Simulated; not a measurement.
# SeO2Tm2, PBE: a self-consistent calculation at fixed positions

Program: an electronic-structure code (development build), plane waves with its own PAW datasets. The cell is a known structure type with other elements put in, then strained and with its atoms displaced. It was generated, and needn't be a real material.

## Input

Lengths are in Å, energies in eV and positions fractional. Keys for the starting density, mixing and convergence are left out.

```yaml
crystal:
  lattice:
    - [3.805213, -0.051668, 0.033941]
    - [-1.947352, 3.227203, -0.213431]
    - [0.060065, -0.401459, 6.761942]
  atoms:
    - { symbol: Se, position: [0.988041, 0.977465, 1.4e-05] }
    - { symbol: O, position: [0.346468, 0.692953, 0.641241] }
    - { symbol: O, position: [0.677893, 0.425134, 0.374454] }
    - { symbol: Tm, position: [0.327822, 0.675748, 0.323688] }
    - { symbol: Tm, position: [0.707735, 0.3545, 0.699039] }
kpoints:
  mp_grid: { grid: [6, 6, 3], shift: [0.0, 0.5, 0.0] }
magnetization:
  spin_polarized: false
scf:
  occupations: { method: fermi_dirac }
  lower_state_search: "off"
hamiltonian:
  pseudopotentials: { kind: paw }
  xc: pbe
basis:
  ecutwfc: 420
```

## Result

- Free energy: -32433.7944 eV per cell, -6486.7589 eV per atom (its zero depends on the PAW datasets)
- Energy extrapolated to zero smearing: -32433.4172 eV per cell
- Valence electrons: 74
- k-points at the start of the run: 54
- Spin: not polarised

Electrons near each atom are the smooth valence density's integral over a sphere (radii in Å: Se 1.40, O 0.95, Tm 1.40). The spheres may overlap, only waves up to 11 Å⁻¹ are summed, and the values aren't ionic charges.

| Atom | Electrons |
|---|---|
| Se 1 | 15.07 |
| O 2 | 5.79 |
| O 3 | 5.76 |
| Tm 4 | 21.22 |
| Tm 5 | 21.19 |

Long-wave Fourier components of the smooth valence density, as the integral over the cell of the density times exp(-iG·r), in electrons:

| h k l | d, Å | Re | Im |
|---|---|---|---|
| 0 0 1 | 6.724 | -8.78 | 1.51 |
| 0 0 2 | 3.362 | -12.8 | 3.48 |
| 1 -1 0 | 3.303 | -10.9 | -1.35 |
| 1 0 0 | 3.229 | -5.44 | 2.59 |
| 0 1 0 | 3.183 | -12.0 | 5.57 |
| 1 -1 1 | 3.058 | 37.4 | -4.56 |
| 0 1 -1 | 3.021 | 1.30 | -0.94 |
| 1 0 -1 | 2.966 | 39.4 | -0.37 |
| 1 -1 -1 | 2.880 | 2.28 | 1.17 |
| 1 0 1 | 2.858 | -2.48 | 3.72 |
| 0 1 1 | 2.752 | 38.4 | -3.08 |
| 0 1 -2 | 2.464 | 31.2 | 4.04 |
| 1 -1 2 | 2.451 | 12.7 | 1.56 |
| 1 0 -2 | 2.386 | 5.31 | 0.49 |

This state isn't known to be the ground state. Spin polarisation was switched off, and a magnetic state may lie much lower.
